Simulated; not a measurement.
# Br3NLi6, a composed functional: a self-consistent calculation at fixed positions

Program: an electronic-structure code (development build), plane waves with its own PAW datasets. The cell is strained, with displaced atoms. It was generated, and needn't be a real material.

## Input

Lengths are in Å, energies in eV and positions fractional. Keys for the starting density, mixing and convergence are left out.

```yaml
crystal:
  lattice:
    - [0.036098, 4.521225, 4.507622]
    - [4.437455, 0.066136, 4.477583]
    - [4.445405, 4.499137, 0.058186]
  atoms:
    - { symbol: Br, position: [0.00844, 0.967918, 0.023504] }
    - { symbol: Br, position: [0.750232, 0.733357, 0.76247] }
    - { symbol: Br, position: [0.244785, 0.265744, 0.241725] }
    - { symbol: "N", position: [0.492577, 0.483276, 0.518653] }
    - { symbol: Li, position: [0.337532, 0.682195, 0.321902] }
    - { symbol: Li, position: [0.326567, 0.6941, 0.697898] }
    - { symbol: Li, position: [0.668896, 0.302394, 0.691375] }
    - { symbol: Li, position: [0.672722, 0.285461, 0.343227] }
    - { symbol: Li, position: [0.319478, 0.305296, 0.696078] }
    - { symbol: Li, position: [0.691618, 0.674873, 0.323765] }
kpoints:
  mp_grid: { grid: [4, 4, 4], shift: [0.5, 0.5, 0.0] }
magnetization:
  spin_polarized: false
scf:
  occupations: { method: cold, width: 0.0482 }
  lower_state_search: "off"
hamiltonian:
  pseudopotentials: { kind: paw }
  xc: { exchange: { b88: 0.8, slater: 0.2 }, correlation: lyp }
total_charge: -1
basis:
  ecutwfc: 420
```

## Result

- Free energy: -9906.8106 eV per cell, -990.6811 eV per atom (its zero depends on the PAW datasets)
- Energy extrapolated to zero smearing: -9906.8105 eV per cell
- Valence electrons: 45
- k-points at the start of the run: 32
- Spin: not polarised

Electrons near each atom are the smooth valence density's integral over a sphere (radii in Å: Br 1.40, N 1.02, Li 1.40). The spheres may overlap, only waves up to 11 Å⁻¹ are summed, and the values aren't ionic charges.

| Atom | Electrons |
|---|---|
| Br 1 | 6.15 |
| Br 2 | 6.10 |
| Br 3 | 6.10 |
| N 4 | 5.30 |
| Li 5 | 4.00 |
| Li 6 | 3.47 |
| Li 7 | 4.10 |
| Li 8 | 3.75 |
| Li 9 | 4.06 |
| Li 10 | 3.47 |

Long-wave Fourier components of the smooth valence density, as its integral over the cell times exp(-iG·r), in electrons:

| h k l | d, Å | Re | Im |
|---|---|---|---|
| 1 1 1 | 5.205 | -5.04 | 0.02 |
| 1 0 0 | 5.149 | -5.88 | -0.40 |
| 0 0 1 | 5.116 | -4.76 | 0.25 |
| 0 1 0 | 5.104 | -5.72 | 0.24 |
| 1 0 1 | 4.476 | 6.11 | -2.15 |
| 1 1 0 | 4.463 | 5.60 | 1.58 |
| 0 1 1 | 4.423 | 5.59 | 0.55 |
| 2 1 1 | 3.192 | 13.1 | 0.31 |
| 1 1 2 | 3.162 | 12.4 | -0.55 |
| 1 2 1 | 3.151 | 11.3 | 1.32 |
| 1 0 -1 | 3.132 | 12.2 | 0.84 |
| 1 -1 0 | 3.131 | 12.0 | -1.00 |
| 0 1 -1 | 3.130 | 11.4 | 2.21 |
| 2 1 2 | 2.719 | 0.41 | -0.23 |

This state isn't known to be the ground state.
